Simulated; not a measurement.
# Na2O4Rh2, r2SCAN: a self-consistent calculation at fixed positions

Program: an electronic-structure code (development build), plane waves with its own PAW datasets. The cell is a slab in vacuum. It was generated, and needn't be a real material.

## Input

Lengths are in Å, energies in eV and positions fractional. Keys for the starting density, mixing and convergence are left out.

```yaml
crystal:
  lattice:
    - [3.04595, 0.0, 0.0]
    - [-1.541646, 5.223505, 0.0]
    - [0.0, 0.0, 21.46806451]
  atoms:
    - { symbol: Na, position: [0.160591, 0.965329, 0.42445336] }
    - { symbol: Na, position: [0.61362, 0.879576, 0.54378058] }
    - { symbol: O, position: [0.496019, 0.650911, 0.45186338] }
    - { symbol: O, position: [0.956989, 0.564411, 0.57089447] }
    - { symbol: O, position: [0.821711, 0.283418, 0.39593695] }
    - { symbol: O, position: [0.260604, 0.208375, 0.51573025] }
    - { symbol: Rh, position: [0.891917, 0.42661, 0.48589458], spin: 1.0 }
    - { symbol: Rh, position: [0.326005, 0.333253, 0.60406305], spin: 1.0 }
kpoints:
  mp_grid: { grid: [6, 4, 1], shift: [0.5, 0.0, 0.0] }
magnetization:
  spin_polarized: true
scf:
  occupations: { method: fermi_dirac }
hamiltonian:
  pseudopotentials: { kind: paw }
  xc: r2scan
efield:
  axis: 3
  dipole_correction: true
basis:
  ecutwfc: 500
```

## Result

- Free energy: -18076.5446 eV per cell, -2259.5681 eV per atom (its zero depends on the PAW datasets)
- Energy extrapolated to zero smearing: -18076.5006 eV per cell
- Valence electrons: 76
- k-points at the start of the run: 12
- Spin: collinear
- Total spin moment of the cell: about -0.2 μB

Electrons near each atom are the smooth valence density's integral over a sphere (radii in Å: Na 1.40, O 0.95, Rh 1.40). The spheres may overlap, only waves up to 11 Å⁻¹ are summed, and the values aren't ionic charges. The spin moments are the program's own, from other spheres that don't overlap.

| Atom | Electrons | Spin moment, μB |
|---|---|---|
| Na 1 | 8.45 | 0.00 |
| Na 2 | 8.52 | 0.01 |
| O 3 | 5.64 | -0.06 |
| O 4 | 5.70 | 0.15 |
| O 5 | 5.39 | -0.80 |
| O 6 | 5.76 | -0.01 |
| Rh 7 | 16.78 | -0.24 |
| Rh 8 | 16.22 | 0.49 |

Long-wave Fourier components of the smooth valence density, as its integral over the cell times exp(-iG·r), in electrons:

| h k l | d, Å | Re | Im |
|---|---|---|---|
| 0 0 1 | 21.468 | -68.4 | 4.79 |
| 0 0 2 | 10.734 | 48.5 | -7.00 |
| 0 0 3 | 7.156 | -24.0 | 5.56 |
| 0 0 4 | 5.367 | 3.11 | -1.42 |
| 0 1 0 | 5.223 | -14.5 | -15.6 |
| 0 1 1 | 5.075 | 16.9 | 7.17 |
| 0 1 -1 | 5.075 | 9.12 | 18.0 |
| 0 1 2 | 4.697 | -15.2 | 3.19 |
| 0 1 -2 | 4.697 | -3.46 | -13.3 |
| 0 0 5 | 4.294 | 8.72 | -3.18 |
| 0 1 3 | 4.219 | 10.3 | -9.87 |
| 0 1 -3 | 4.219 | 0.22 | 4.28 |
| 0 1 4 | 3.743 | -4.67 | 8.86 |
| 0 1 -4 | 3.743 | -0.81 | 4.66 |

This state isn't known to be the ground state.
